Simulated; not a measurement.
# SrN2C, PBE: a self-consistent calculation at fixed positions

Program: an electronic-structure code (development build), plane waves with its own PAW datasets. The cell is strained, with displaced atoms. It was generated, and needn't be a real material.

## Input

Lengths are in Å, energies in eV and positions fractional. Keys for the starting density, mixing and convergence are left out.

```yaml
crystal:
  lattice:
    - [1.96299, 3.348956, -0.007999]
    - [-1.950721, 3.341872, -0.032591]
    - [-1.923806, 1.082047, 4.895382]
  atoms:
    - { symbol: Sr, position: [0.528774, 0.991085, 0.485881] }
    - { symbol: "N", position: [0.089894, 0.841617, 0.239862] }
    - { symbol: "N", position: [0.920892, 0.159742, 0.769985] }
    - { symbol: C, position: [0.018719, 0.012128, 0.005568] }
kpoints:
  mp_grid: { grid: [5, 6, 4], shift: [0.5, 0.5, 0.5] }
magnetization:
  spin_polarized: false
scf:
  occupations: { method: fermi_dirac, width: 0.0288 }
  lower_state_search: "off"
hamiltonian:
  pseudopotentials: { kind: paw }
  xc: pbe
basis:
  ecutwfc: 420
```

## Result

- Free energy: -4565.7996 eV per cell, -1141.4499 eV per atom (its zero depends on the PAW datasets)
- Energy extrapolated to zero smearing: -4565.7996 eV per cell
- Valence electrons: 24
- k-points at the start of the run: 60
- Spin: not polarised

Electrons near each atom are the smooth valence density's integral over a sphere (radii in Å: Sr 1.40, N 1.02, C 1.06). The spheres may overlap, only waves up to 11 Å⁻¹ are summed, and the values aren't ionic charges.

| Atom | Electrons |
|---|---|
| Sr 1 | 8.10 |
| N 2 | 5.56 |
| N 3 | 5.51 |
| C 4 | 5.81 |

Long-wave Fourier components of the smooth valence density, as the integral over the cell of the density times exp(-iG·r), in electrons:

| h k l | d, Å | Re | Im |
|---|---|---|---|
| 0 0 1 | 4.914 | -3.23 | -0.74 |
| 1 0 0 | 3.301 | 3.83 | 0.42 |
| 0 1 1 | 3.276 | 3.98 | -1.25 |
| 1 1 0 | 3.271 | 3.97 | -0.06 |
| 0 1 0 | 3.087 | 11.0 | 0.09 |
| 1 0 -1 | 3.070 | 11.1 | -1.45 |
| 1 1 1 | 3.032 | 10.7 | -0.93 |
| 1 0 1 | 2.498 | 2.81 | -0.44 |
| 1 1 -1 | 2.492 | 3.07 | -1.00 |
| 0 1 2 | 2.467 | 2.96 | 0.73 |
| 0 0 2 | 2.457 | -0.57 | 0.89 |
| 0 1 -1 | 2.239 | -5.64 | -0.03 |
| 1 0 -2 | 2.218 | -5.18 | 0.89 |
| 1 1 2 | 2.199 | -5.51 | -0.13 |

This state isn't known to be the ground state.
